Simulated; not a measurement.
# BiCl5Pd2Ag2, PBE: a self-consistent calculation at fixed positions

Program: an electronic-structure code (development build), plane waves with its own PAW datasets. The cell is a crystal's, with a point defect. It was generated, and needn't be a real material.

## Input

Lengths are in Å, energies in eV and positions fractional. Keys for the starting density, mixing and convergence are left out.

```yaml
crystal:
  lattice:
    - [6.358038, -0.097594, -0.272855]
    - [-3.263538, 5.830086, 0.027607]
    - [-0.20353, -3.973867, 6.269594]
  atoms:
    - { symbol: Bi, position: [0.50527, 0.470081, 0.77737] }
    - { symbol: Cl, position: [0.313081, 0.838336, 0.767373] }
    - { symbol: Cl, position: [0.958913, 0.252579, 0.811604] }
    - { symbol: Cl, position: [0.447916, 0.509332, 0.217694] }
    - { symbol: Cl, position: [0.69636, 0.169466, 0.206534] }
    - { symbol: Cl, position: [0.049653, 0.765805, 0.229144] }
    - { symbol: Pd, position: [0.365232, 0.707442, 0.035183] }
    - { symbol: Pd, position: [0.66252, 0.332536, 0.989919] }
    - { symbol: Ag, position: [0.132619, 0.244794, 0.360907] }
    - { symbol: Ag, position: [0.893831, 0.767668, 0.61813] }
kpoints:
  mp_grid: { grid: [4, 4, 3], shift: [0.5, 0.0, 0.5] }
magnetization:
  spin_polarized: false
scf:
  occupations: { method: fermi_dirac }
  lower_state_search: "off"
hamiltonian:
  pseudopotentials: { kind: paw }
  xc: pbe
basis:
  ecutwfc: 420
```

## Result

- Free energy: -46922.4075 eV per cell, -4692.2407 eV per atom (its zero depends on the PAW datasets)
- Energy extrapolated to zero smearing: -46922.3292 eV per cell
- Valence electrons: 124
- k-points at the start of the run: 24
- Spin: not polarised

Electrons near each atom are the smooth valence density's integral over a sphere (radii in Å: Bi 1.40, Cl 1.28, Pd 1.40, Ag 1.40). The spheres may overlap, only waves up to 11 Å⁻¹ are summed, and the values aren't ionic charges.

| Atom | Electrons |
|---|---|
| Bi 1 | 12.95 |
| Cl 2 | 6.24 |
| Cl 3 | 6.24 |
| Cl 4 | 6.25 |
| Cl 5 | 6.35 |
| Cl 6 | 6.27 |
| Pd 7 | 17.53 |
| Pd 8 | 17.52 |
| Ag 9 | 17.89 |
| Ag 10 | 17.87 |

Long-wave Fourier components of the smooth valence density, as its integral over the cell times exp(-iG·r), in electrons:

| h k l | d, Å | Re | Im |
|---|---|---|---|
| 0 0 1 | 6.177 | 16.8 | 2.27 |
| 0 1 -1 | 5.578 | 0.38 | 2.22 |
| 1 -1 0 | 5.478 | 11.2 | -2.15 |
| 1 0 0 | 5.129 | -4.62 | -1.97 |
| 1 0 -1 | 4.923 | -20.6 | 7.81 |
| 0 1 0 | 4.816 | -19.7 | -0.57 |
| 1 -1 1 | 4.698 | -15.5 | 7.29 |
| 0 1 -2 | 3.687 | -38.6 | 6.49 |
| 1 -1 -1 | 3.682 | -41.6 | -2.46 |
| 1 0 1 | 3.386 | -42.0 | -1.38 |
| 1 -2 1 | 3.339 | 37.3 | -1.05 |
| 1 1 -1 | 3.245 | 41.4 | -12.1 |
| 1 0 -2 | 3.212 | -20.4 | 4.50 |
| 2 -1 0 | 3.169 | 36.9 | -4.99 |

This state isn't known to be the ground state.
